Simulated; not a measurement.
# AlC3H9, BLYP: a self-consistent calculation at fixed positions

Program: an electronic-structure code (development build), plane waves with its own PAW datasets. The system is an isolated atom, molecule or cluster in a periodic box.

## Input

Lengths are in Å, energies in eV and positions fractional. Keys for the starting density, mixing and convergence are left out.

```yaml
crystal:
  lattice:
    - [16.760518, 0.0, 0.0]
    - [0.0, 14.083608, 0.0]
    - [0.0, 0.0, 14.834326]
  atoms:
    - { symbol: Al, position: [0.559387591, 0.489350296, 0.456611705] }
    - { symbol: C, position: [0.611137428, 0.513725327, 0.572793572] }
    - { symbol: C, position: [0.442980995, 0.527587387, 0.443160675] }
    - { symbol: C, position: [0.395812729, 0.477609466, 0.523263638] }
    - { symbol: H, position: [0.600039474, 0.456838276, 0.379781558] }
    - { symbol: H, position: [0.634953088, 0.578661947, 0.572001402] }
    - { symbol: H, position: [0.663864598, 0.467714178, 0.573788882] }
    - { symbol: H, position: [0.565679045, 0.497458187, 0.620218442] }
    - { symbol: H, position: [0.418549053, 0.49352902, 0.383356202] }
    - { symbol: H, position: [0.437033265, 0.599974441, 0.448867896] }
    - { symbol: H, position: [0.336135402, 0.497283839, 0.521277442] }
    - { symbol: H, position: [0.399443628, 0.400025559, 0.516615729] }
    - { symbol: H, position: [0.41590044, 0.500706602, 0.581089222] }
kpoints:
  mp_grid: { grid: [1, 1, 1], shift: [0.0, 0.0, 0.0] }
magnetization:
  spin_polarized: false
scf:
  occupations: { method: fermi_dirac }
  lower_state_search: "off"
hamiltonian:
  pseudopotentials: { kind: paw }
  xc: blyp
basis:
  ecutwfc: 420
```

## Result

- Free energy: -1439.5813 eV per cell, -110.7370 eV per atom (its zero depends on the PAW datasets)
- Energy extrapolated to zero smearing: -1439.5813 eV per cell
- Valence electrons: 24
- k-points at the start of the run: 1
- Spin: not polarised

Electrons near each atom are the smooth valence density's integral over a sphere (radii in Å: Al 1.40, C 1.06, H 0.66). The spheres may overlap, only waves up to 11 Å⁻¹ are summed, and the values aren't ionic charges.

| Atom | Electrons |
|---|---|
| Al 1 | 2.65 |
| C 2 | 4.60 |
| C 3 | 4.46 |
| C 4 | 4.73 |
| H 5 | 0.78 |
| H 6 | 0.99 |
| H 7 | 0.86 |
| H 8 | 0.90 |
| H 9 | 0.88 |
| H 10 | 0.96 |
| H 11 | 0.95 |
| H 12 | 0.87 |
| H 13 | 1.04 |

Long-wave Fourier components of the smooth valence density, as its integral over the cell times exp(-iG·r), in electrons:

| h k l | d, Å | Re | Im |
|---|---|---|---|
| 1 0 0 | 16.761 | -19.2 | -0.43 |
| 0 0 1 | 14.834 | -21.4 | 0.77 |
| 0 1 0 | 14.084 | -22.7 | 0.22 |
| 1 0 1 | 11.108 | 15.5 | 0.81 |
| 1 0 -1 | 11.108 | 18.7 | 0.98 |
| 1 1 0 | 10.782 | 17.8 | 0.06 |
| 1 -1 0 | 10.782 | 18.6 | 0.68 |
| 0 1 1 | 10.214 | 20.2 | -1.00 |
| 0 1 -1 | 10.214 | 20.2 | 0.59 |
| 1 1 1 | 8.722 | -14.3 | -0.92 |
| 1 1 -1 | 8.722 | -17.2 | -0.10 |
| 1 -1 1 | 8.722 | -15.0 | -0.42 |
| 1 -1 -1 | 8.722 | -18.1 | -1.78 |
| 2 0 0 | 8.380 | 7.96 | 1.40 |

This state isn't known to be the ground state.
